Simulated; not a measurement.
# Na2Cr2Se4, PBE: a self-consistent calculation at fixed positions

Program: an electronic-structure code (development build), plane waves with its own PAW datasets. The cell is strained, with displaced atoms. It was generated, and needn't be a real material.

## Input

Lengths are in Å, energies in eV and positions fractional. Keys for the starting density, mixing and convergence are left out.

```yaml
crystal:
  lattice:
    - [5.610322, 3.064819, -0.026669]
    - [-1.90912, 3.132391, 0.051624]
    - [-0.051246, -2.01011, 6.376827]
  atoms:
    - { symbol: Na, position: [0.238872, 0.779161, 0.509349] }
    - { symbol: Na, position: [0.77215, 0.220503, 0.511058] }
    - { symbol: Cr, position: [0.024126, 0.9661, 0.001206] }
    - { symbol: Cr, position: [0.460601, 0.480914, 0.002244] }
    - { symbol: Se, position: [0.12627, 0.393973, 0.791258] }
    - { symbol: Se, position: [0.608558, 0.904349, 0.792244] }
    - { symbol: Se, position: [0.355544, 0.065145, 0.221629] }
    - { symbol: Se, position: [0.87517, 0.60926, 0.217962] }
kpoints:
  mp_grid: { grid: [3, 5, 3], shift: [0.0, 0.0, 0.0] }
magnetization:
  spin_polarized: false
scf:
  occupations: { method: fermi_dirac }
  lower_state_search: "off"
hamiltonian:
  pseudopotentials: { kind: paw }
  xc: pbe
basis:
  ecutwfc: 420
```

## Result

- Free energy: -31607.9806 eV per cell, -3950.9976 eV per atom (its zero depends on the PAW datasets)
- Energy extrapolated to zero smearing: -31607.8215 eV per cell
- Valence electrons: 110
- k-points at the start of the run: 23
- Spin: not polarised

Electrons near each atom are the smooth valence density's integral over a sphere (radii in Å: Na 1.40, Cr 1.40, Se 1.40). The spheres may overlap, only waves up to 11 Å⁻¹ are summed, and the values aren't ionic charges.

| Atom | Electrons |
|---|---|
| Na 1 | 8.49 |
| Na 2 | 8.41 |
| Cr 3 | 13.45 |
| Cr 4 | 13.42 |
| Se 5 | 15.33 |
| Se 6 | 15.10 |
| Se 7 | 15.25 |
| Se 8 | 15.12 |

Long-wave Fourier components of the smooth valence density, as the integral over the cell of the density times exp(-iG·r), in electrons:

| h k l | d, Å | Re | Im |
|---|---|---|---|
| 0 0 1 | 6.396 | 21.9 | 0.30 |
| 1 0 0 | 6.291 | 2.19 | -7.37 |
| 1 0 -1 | 4.927 | -1.11 | -2.76 |
| 1 0 1 | 4.144 | -1.39 | -6.45 |
| 0 1 0 | 3.548 | 4.65 | 3.19 |
| 0 1 -1 | 3.495 | -5.92 | 2.52 |
| 1 -1 0 | 3.214 | -2.71 | -1.90 |
| 0 0 2 | 3.198 | -7.83 | 0.80 |
| 2 0 0 | 3.146 | 3.97 | 2.54 |
| 1 0 -2 | 3.071 | 0.97 | -0.78 |
| 1 1 -1 | 3.064 | 3.84 | 4.16 |
| 1 -1 1 | 3.047 | -12.9 | -2.59 |
| 2 0 -1 | 3.036 | -11.9 | -4.40 |
| 1 1 0 | 2.980 | -10.8 | -0.50 |

This state isn't known to be the ground state. Spin polarisation was switched off, and a magnetic state may lie much lower.
